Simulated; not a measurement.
# Tb3Mn3SiGa2, PBE: a self-consistent calculation at fixed positions

Program: an electronic-structure code (development build), plane waves with its own PAW datasets. The cell is strained, with displaced atoms. It was generated, and needn't be a real material.

## Input

Lengths are in Å, energies in eV and positions fractional. Keys for the starting density, mixing and convergence are left out.

```yaml
crystal:
  lattice:
    - [7.147071, 0.003592, -0.014485]
    - [-3.570425, 6.154125, 0.007331]
    - [-0.008857, 6.2e-05, 4.329244]
  atoms:
    - { symbol: Tb, position: [0.651466, 0.998574, 0.496452] }
    - { symbol: Tb, position: [0.46648, 0.514728, 0.490648] }
    - { symbol: Tb, position: [0.002059, 0.538834, 0.510155] }
    - { symbol: Mn, position: [0.24555, 0.03721, 0.027342] }
    - { symbol: Mn, position: [0.763693, 0.767012, 0.024722] }
    - { symbol: Mn, position: [0.992081, 0.23873, 0.971618] }
    - { symbol: Si, position: [0.016251, 0.017168, 0.46665] }
    - { symbol: Ga, position: [0.290329, 0.630174, 0.994082] }
    - { symbol: Ga, position: [0.681378, 0.34329, 0.005985] }
kpoints:
  mp_grid: { grid: [3, 3, 4], shift: [0.5, 0.0, 0.0] }
magnetization:
  spin_polarized: false
scf:
  occupations: { method: fermi_dirac }
  lower_state_search: "off"
hamiltonian:
  pseudopotentials: { kind: paw }
  xc: pbe
basis:
  ecutwfc: 420
```

## Result

- Free energy: -49712.1707 eV per cell, -5523.5745 eV per atom (its zero depends on the PAW datasets)
- Energy extrapolated to zero smearing: -49710.9039 eV per cell
- Valence electrons: 132
- k-points at the start of the run: 19
- Spin: not polarised

Electrons near each atom are the smooth valence density's integral over a sphere (radii in Å: Tb 1.40, Mn 1.40, Si 1.40, Ga 1.40). The spheres may overlap, only waves up to 11 Å⁻¹ are summed, and the values aren't ionic charges.

| Atom | Electrons |
|---|---|
| Tb 1 | 17.00 |
| Tb 2 | 16.95 |
| Tb 3 | 16.92 |
| Mn 4 | 14.07 |
| Mn 5 | 14.26 |
| Mn 6 | 14.38 |
| Si 7 | 3.30 |
| Ga 8 | 12.19 |
| Ga 9 | 12.06 |

Long-wave Fourier components of the smooth valence density, as its integral over the cell times exp(-iG·r), in electrons:

| h k l | d, Å | Re | Im |
|---|---|---|---|
| 1 0 0 | 6.184 | 1.09 | 9.46 |
| 1 -1 0 | 6.178 | -1.80 | 15.5 |
| 0 1 0 | 6.156 | -11.9 | 0.93 |
| 0 0 1 | 4.329 | 12.4 | -2.61 |
| 2 -1 0 | 3.574 | -18.4 | -0.30 |
| 1 1 0 | 3.561 | 0.56 | -2.02 |
| 1 -2 0 | 3.557 | 9.00 | -10.0 |
| 1 0 -1 | 3.552 | 11.2 | -10.9 |
| 1 -1 -1 | 3.551 | 13.9 | -7.06 |
| 0 1 1 | 3.541 | 14.2 | -10.6 |
| 0 1 -1 | 3.541 | 8.96 | -5.23 |
| 1 0 1 | 3.541 | 12.1 | -4.29 |
| 1 -1 1 | 3.540 | 6.15 | -15.1 |
| 2 0 0 | 3.092 | -4.61 | -7.20 |

This state isn't known to be the ground state.
